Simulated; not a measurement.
# LaO6N3, PBEsol with spin-orbit coupling: a self-consistent calculation at fixed positions

Program: an electronic-structure code (development build), plane waves with its own PAW datasets. The cell is strained, with displaced atoms. It was generated, and needn't be a real material.

## Input

Lengths are in Å, energies in eV and positions fractional. Keys for the starting density, mixing and convergence are left out.

```yaml
crystal:
  lattice:
    - [5.181874, 2.983631, 1.366179]
    - [-5.187614, 3.036737, 1.269222]
    - [0.043121, -6.077535, 1.446117]
  atoms:
    - { symbol: La, position: [0.286294, 0.28591, 0.287219] }
    - { symbol: O, position: [0.552155, 0.152635, 0.15035] }
    - { symbol: O, position: [0.15689, 0.563486, 0.162804] }
    - { symbol: O, position: [0.154327, 0.144744, 0.557902] }
    - { symbol: O, position: [0.603334, 0.858308, 0.862046] }
    - { symbol: O, position: [0.866185, 0.610734, 0.863082] }
    - { symbol: O, position: [0.854053, 0.855098, 0.609519] }
    - { symbol: "N", position: [0.40803, 0.86461, 0.868141] }
    - { symbol: "N", position: [0.872337, 0.422941, 0.893009] }
    - { symbol: "N", position: [0.899917, 0.904941, 0.434082] }
kpoints:
  mp_grid: { grid: [5, 5, 5], shift: [0.0, 0.5, 0.5] }
magnetization:
  noncollinear: true
  spin_orbit: true
scf:
  occupations: { method: methfessel_paxton, width: 0.0515 }
hamiltonian:
  pseudopotentials: { kind: paw_fr }
  xc: pbesol
basis:
  ecutwfc: 420
```

## Result

- Free energy: -10660.8584 eV per cell, -1066.0858 eV per atom (its zero depends on the PAW datasets)
- Energy extrapolated to zero smearing: -10660.8584 eV per cell
- Valence electrons: 62
- k-points at the start of the run: 63
- Spin: spinor wavefunctions, with every site's spin moment under 0.01 μB

Electrons near each atom are the smooth valence density's integral over a sphere (radii in Å: La 1.40, O 0.95, N 1.02). The spheres may overlap, only waves up to 11 Å⁻¹ are summed, and the values aren't ionic charges.

| Atom | Electrons |
|---|---|
| La 1 | 8.21 |
| O 2 | 5.90 |
| O 3 | 5.90 |
| O 4 | 6.28 |
| O 5 | 6.03 |
| O 6 | 5.97 |
| O 7 | 5.82 |
| N 8 | 5.95 |
| N 9 | 5.87 |
| N 10 | 6.27 |

Long-wave Fourier components of the smooth valence density, as its integral over the cell times exp(-iG·r), in electrons:

| h k l | d, Å | Re | Im |
|---|---|---|---|
| 0 1 -1 | 5.252 | 5.30 | -0.24 |
| 1 0 -1 | 5.207 | 5.27 | 0.67 |
| 1 -1 0 | 5.184 | 5.09 | -0.57 |
| 0 0 1 | 3.761 | 4.02 | 2.28 |
| 1 0 0 | 3.716 | 4.19 | 1.55 |
| 0 1 0 | 3.678 | 4.45 | 2.73 |
| 1 -1 1 | 3.075 | -19.5 | 0.11 |
| 1 1 -2 | 3.028 | -9.28 | 1.19 |
| 1 -1 -1 | 3.014 | -19.4 | -0.92 |
| 1 -2 1 | 3.014 | -9.46 | 2.77 |
| 1 1 -1 | 2.994 | -19.1 | 0.11 |
| 2 -1 -1 | 2.989 | -9.30 | -3.40 |
| 0 1 -2 | 2.673 | 11.6 | 3.64 |
| 1 0 -2 | 2.647 | 11.5 | 4.54 |

This state isn't known to be the ground state.
